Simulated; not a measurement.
# Ge4Fe4, PBE: a self-consistent calculation at fixed positions

Program: an electronic-structure code (development build), plane waves with its own PAW datasets. The cell is strained, with displaced atoms. It was generated, and needn't be a real material.

## Input

Lengths are in Å, energies in eV and positions fractional. Keys for the starting density, mixing and convergence are left out.

```yaml
crystal:
  lattice:
    - [4.649383, 0.026708, -0.11891]
    - [0.026708, 4.650056, 0.073258]
    - [-0.11891, 0.073258, 4.644889]
  atoms:
    - { symbol: Ge, position: [0.843553, 0.834103, 0.847093] }
    - { symbol: Ge, position: [0.65037, 0.165318, 0.344517] }
    - { symbol: Ge, position: [0.346291, 0.653205, 0.156862] }
    - { symbol: Ge, position: [0.166227, 0.333759, 0.668016] }
    - { symbol: Fe, position: [0.1344, 0.137261, 0.138956] }
    - { symbol: Fe, position: [0.366868, 0.864588, 0.617588] }
    - { symbol: Fe, position: [0.632844, 0.36549, 0.856988] }
    - { symbol: Fe, position: [0.858652, 0.646904, 0.37529] }
kpoints:
  mp_grid: { grid: [4, 4, 4], shift: [0.0, 0.5, 0.5] }
magnetization:
  spin_polarized: false
scf:
  occupations: { method: fermi_dirac }
  lower_state_search: "off"
hamiltonian:
  pseudopotentials: { kind: paw }
  xc: pbe
basis:
  ecutwfc: 420
```

## Result

- Free energy: -35102.2867 eV per cell, -4387.7858 eV per atom (its zero depends on the PAW datasets)
- Energy extrapolated to zero smearing: -35102.1371 eV per cell
- Valence electrons: 120
- k-points at the start of the run: 32
- Spin: not polarised

Electrons near each atom are the smooth valence density's integral over a sphere (radii in Å: Ge 1.40, Fe 1.40). The spheres may overlap, only waves up to 11 Å⁻¹ are summed, and the values aren't ionic charges.

| Atom | Electrons |
|---|---|
| Ge 1 | 13.37 |
| Ge 2 | 13.40 |
| Ge 3 | 13.36 |
| Ge 4 | 13.42 |
| Fe 5 | 16.12 |
| Fe 6 | 16.12 |
| Fe 7 | 16.14 |
| Fe 8 | 16.14 |

Long-wave Fourier components of the smooth valence density, as its integral over the cell times exp(-iG·r), in electrons:

| h k l | d, Å | Re | Im |
|---|---|---|---|
| 0 1 0 | 4.648 | -0.13 | 0.07 |
| 1 0 0 | 4.644 | -1.79 | -0.15 |
| 0 0 1 | 4.639 | -1.67 | 0.11 |
| 1 0 -1 | 3.370 | 2.28 | 4.32 |
| 0 1 1 | 3.337 | -0.43 | -7.80 |
| 1 1 0 | 3.307 | -0.64 | -5.02 |
| 1 -1 0 | 3.265 | 3.07 | -6.60 |
| 0 1 -1 | 3.232 | -2.17 | -4.75 |
| 1 0 1 | 3.201 | 0.83 | -4.79 |
| 1 -1 -1 | 2.747 | 17.8 | -1.60 |
| 1 1 -1 | 2.710 | 18.2 | 4.74 |
| 1 1 1 | 2.675 | 16.9 | -2.95 |
| 1 -1 1 | 2.599 | 19.1 | 5.00 |
| 0 2 0 | 2.324 | -21.3 | -0.26 |

This state isn't known to be the ground state.
